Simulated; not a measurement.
# Ba2Sb4, r2SCAN: a self-consistent calculation at fixed positions

Program: an electronic-structure code (development build), plane waves with its own PAW datasets. The cell is a slab in vacuum. It was generated, and needn't be a real material.

## Input

Lengths are in Å, energies in eV and positions fractional. Keys for the starting density, mixing and convergence are left out.

```yaml
crystal:
  lattice:
    - [5.18646, 0.0, 0.0]
    - [0.128932, 4.338399, 0.0]
    - [0.0, 0.0, 19.101511]
  atoms:
    - { symbol: Ba, position: [0.394313, 0.214681, 0.05763] }
    - { symbol: Ba, position: [0.355493, 0.802787, 0.281807] }
    - { symbol: Sb, position: [0.444407, 0.19178, 0.412329] }
    - { symbol: Sb, position: [0.81662, 0.753426, 0.398326] }
    - { symbol: Sb, position: [0.905666, 0.253145, 0.211305] }
    - { symbol: Sb, position: [0.837615, 0.821698, 0.11853] }
kpoints:
  mp_grid: { grid: [4, 4, 1], shift: [0.5, 0.0, 0.0] }
magnetization:
  spin_polarized: false
scf:
  occupations: { method: fermi_dirac, width: 0.0461 }
  lower_state_search: "off"
hamiltonian:
  pseudopotentials: { kind: paw }
  xc: r2scan
basis:
  ecutwfc: 500
```

## Result

- Free energy: -37927.2174 eV per cell, -6321.2029 eV per atom (its zero depends on the PAW datasets)
- Energy extrapolated to zero smearing: -37927.2049 eV per cell
- Valence electrons: 80
- k-points at the start of the run: 8
- Spin: not polarised

Electrons near each atom are the smooth valence density's integral over a sphere (radii in Å: Ba 1.40, Sb 1.40). The spheres may overlap, only waves up to 11 Å⁻¹ are summed, and the values aren't ionic charges.

| Atom | Electrons |
|---|---|
| Ba 1 | 7.37 |
| Ba 2 | 7.44 |
| Sb 3 | 13.11 |
| Sb 4 | 13.06 |
| Sb 5 | 13.18 |
| Sb 6 | 13.25 |

Long-wave Fourier components of the smooth valence density, as the integral over the cell of the density times exp(-iG·r), in electrons:

| h k l | d, Å | Re | Im |
|---|---|---|---|
| 0 0 1 | 19.102 | -3.05 | -53.8 |
| 0 0 2 | 9.551 | -2.43 | 2.82 |
| 0 0 3 | 6.367 | -3.69 | -26.4 |
| 1 0 0 | 5.184 | 0.94 | 15.2 |
| 1 0 1 | 5.003 | 20.7 | -4.02 |
| 1 0 -1 | 5.003 | -2.59 | 6.61 |
| 0 0 4 | 4.775 | -16.9 | 13.1 |
| 1 0 2 | 4.556 | -5.88 | -16.2 |
| 1 0 -2 | 4.556 | -17.2 | 12.1 |
| 0 1 0 | 4.338 | 12.1 | -0.42 |
| 0 1 1 | 4.231 | 1.09 | -8.73 |
| 0 1 -1 | 4.231 | 0.38 | 6.36 |
| 1 0 3 | 4.020 | -3.58 | -1.14 |
| 1 0 -3 | 4.020 | -21.5 | -19.6 |

This state isn't known to be the ground state.
